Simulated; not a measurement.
# In2HgSe4, PBE: a self-consistent calculation at fixed positions

Program: an electronic-structure code (development build), plane waves with its own PAW datasets. The cell is a known structure type with other elements put in, then strained and with its atoms displaced. It was generated, and needn't be a real material.

## Input

Lengths are in Å, energies in eV and positions fractional. Keys for the starting density, mixing and convergence are left out.

```yaml
crystal:
  lattice:
    - [-0.05403, 5.873882, -0.078678]
    - [6.014621, -0.05403, -0.003409]
    - [2.983502, 2.983945, -5.685924]
  atoms:
    - { symbol: In, position: [0.757096, 0.251356, 0.512932] }
    - { symbol: Hg, position: [0.989948, 0.962563, 0.008783] }
    - { symbol: Se, position: [0.420779, 0.382011, 0.703224] }
    - { symbol: Se, position: [0.620073, 0.146067, 0.255163] }
    - { symbol: Se, position: [0.846249, 0.857263, 0.739639] }
    - { symbol: Se, position: [0.131804, 0.565625, 0.302828] }
    - { symbol: In, position: [0.447703, 0.506437, 0.005843] }
kpoints:
  mp_grid: { grid: [4, 4, 3], shift: [0.5, 0.5, 0.5] }
magnetization:
  spin_polarized: false
scf:
  occupations: { method: fermi_dirac }
  lower_state_search: "off"
hamiltonian:
  pseudopotentials: { kind: paw }
  xc: pbe
basis:
  ecutwfc: 420
```

## Result

- Free energy: -46886.2449 eV per cell, -6698.0350 eV per atom (its zero depends on the PAW datasets)
- Energy extrapolated to zero smearing: -46886.2447 eV per cell
- Valence electrons: 110
- k-points at the start of the run: 24
- Spin: not polarised

Electrons near each atom are the smooth valence density's integral over a sphere (radii in Å: In 1.40, Hg 1.40, Se 1.40). The spheres may overlap, only waves up to 11 Å⁻¹ are summed, and the values aren't ionic charges.

| Atom | Electrons |
|---|---|
| In 1 | 11.98 |
| Hg 2 | 18.47 |
| Se 3 | 15.24 |
| Se 4 | 15.02 |
| Se 5 | 15.13 |
| Se 6 | 15.30 |
| In 7 | 11.67 |

Long-wave Fourier components of the smooth valence density, as the integral over the cell of the density times exp(-iG·r), in electrons:

| h k l | d, Å | Re | Im |
|---|---|---|---|
| 0 0 1 | 5.643 | 7.06 | -0.35 |
| 0 1 1 | 5.311 | 5.72 | 17.2 |
| 0 1 0 | 5.304 | -0.01 | -10.2 |
| 1 0 1 | 5.266 | 0.61 | -11.5 |
| 1 0 0 | 5.153 | 2.26 | 12.2 |
| 1 -1 0 | 4.240 | 15.4 | 2.00 |
| 1 1 1 | 4.163 | 15.3 | 1.51 |
| 1 -1 1 | 3.420 | 33.9 | 42.5 |
| 1 1 2 | 3.383 | 31.7 | -42.2 |
| 1 -1 -1 | 3.361 | 24.6 | -42.8 |
| 1 1 0 | 3.319 | 26.7 | 50.4 |
| 1 0 2 | 3.207 | 14.0 | 8.02 |
| 0 1 2 | 3.192 | -0.17 | -4.35 |
| 0 1 -1 | 3.187 | 15.3 | 9.98 |

This state isn't known to be the ground state.
